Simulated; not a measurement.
# Te4Ag2Sb2PtF6Zn, r2SCAN: a self-consistent calculation at fixed positions

Program: an electronic-structure code (development build), plane waves with its own PAW datasets. The cell is a stack of two films. It was generated, and needn't be a real material.

## Input

Lengths are in Å, energies in eV and positions fractional. Keys for the starting density, mixing and convergence are left out.

```yaml
crystal:
  lattice:
    - [4.712619, 0.153763, 0.000252]
    - [1.902919, -7.615247, 0.034491]
    - [0.000487, -0.041791, 9.11583]
  atoms:
    - { symbol: Te, position: [0.045882, 0.028248, 0.284238] }
    - { symbol: Te, position: [0.506742, 0.129368, 0.594465] }
    - { symbol: Te, position: [0.310598, 0.486751, 0.118503] }
    - { symbol: Te, position: [0.780959, 0.568376, 0.434782] }
    - { symbol: Ag, position: [0.686023, 0.756808, 0.203015] }
    - { symbol: Ag, position: [0.142533, 0.825909, 0.511284] }
    - { symbol: Sb, position: [0.93878, 0.20595, 0.055026] }
    - { symbol: Sb, position: [0.393834, 0.301302, 0.360993] }
    - { symbol: Pt, position: [0.808457, 0.506018, 0.72936] }
    - { symbol: F, position: [0.438997, 0.60487, 0.825962] }
    - { symbol: F, position: [0.426085, 0.218928, 0.832769] }
    - { symbol: F, position: [0.404826, 0.941619, 0.873042] }
    - { symbol: F, position: [0.892773, 0.981399, 0.927871] }
    - { symbol: F, position: [0.899331, 0.377065, 0.899672] }
    - { symbol: F, position: [0.915087, 0.668014, 0.871494] }
    - { symbol: Zn, position: [0.162438, 0.779459, 0.860637] }
kpoints:
  mp_grid: { grid: [4, 3, 2], shift: [0.5, 0.0, 0.0] }
magnetization:
  spin_polarized: false
scf:
  occupations: { method: gaussian, width: 0.1693 }
  lower_state_search: "off"
hamiltonian:
  pseudopotentials: { kind: paw }
  xc: r2scan
basis:
  ecutwfc: 500
```

## Result

- Free energy: -76893.9637 eV per cell, -4805.8727 eV per atom (its zero depends on the PAW datasets)
- Energy extrapolated to zero smearing: -76893.9129 eV per cell
- Valence electrons: 204
- k-points at the start of the run: 12
- Spin: not polarised

Electrons near each atom are the smooth valence density's integral over a sphere (radii in Å: Te 1.40, Ag 1.40, Sb 1.40, Pt 1.40, F 0.96, Zn 1.40). The spheres may overlap, only waves up to 11 Å⁻¹ are summed, and the values aren't ionic charges.

| Atom | Electrons |
|---|---|
| Te 1 | 14.30 |
| Te 2 | 14.01 |
| Te 3 | 14.12 |
| Te 4 | 14.14 |
| Ag 5 | 17.94 |
| Ag 6 | 17.96 |
| Sb 7 | 13.16 |
| Sb 8 | 13.17 |
| Pt 9 | 17.28 |
| F 10 | 6.87 |
| F 11 | 6.64 |
| F 12 | 6.70 |
| F 13 | 6.73 |
| F 14 | 6.91 |
| F 15 | 6.95 |
| Zn 16 | 13.53 |

Long-wave Fourier components of the smooth valence density, as its integral over the cell times exp(-iG·r), in electrons:

| h k l | d, Å | Re | Im |
|---|---|---|---|
| 0 0 1 | 9.116 | 5.94 | 0.84 |
| 0 1 0 | 7.673 | -8.61 | 12.7 |
| 0 1 1 | 5.897 | -8.66 | -10.3 |
| 0 1 -1 | 5.844 | -1.55 | 3.97 |
| 1 0 0 | 4.609 | 11.4 | 3.86 |
| 0 0 2 | 4.558 | -4.93 | 24.0 |
| 1 1 0 | 4.379 | 3.23 | -4.97 |
| 1 0 -1 | 4.117 | 12.5 | 4.53 |
| 1 0 1 | 4.110 | 9.93 | 0.18 |
| 1 1 1 | 3.953 | 9.83 | -5.53 |
| 1 1 -1 | 3.942 | 3.27 | -4.55 |
| 0 1 2 | 3.934 | 1.98 | -5.22 |
| 0 1 -2 | 3.903 | 19.5 | -6.38 |
| 0 2 0 | 3.837 | -4.19 | -7.12 |

This state isn't known to be the ground state.
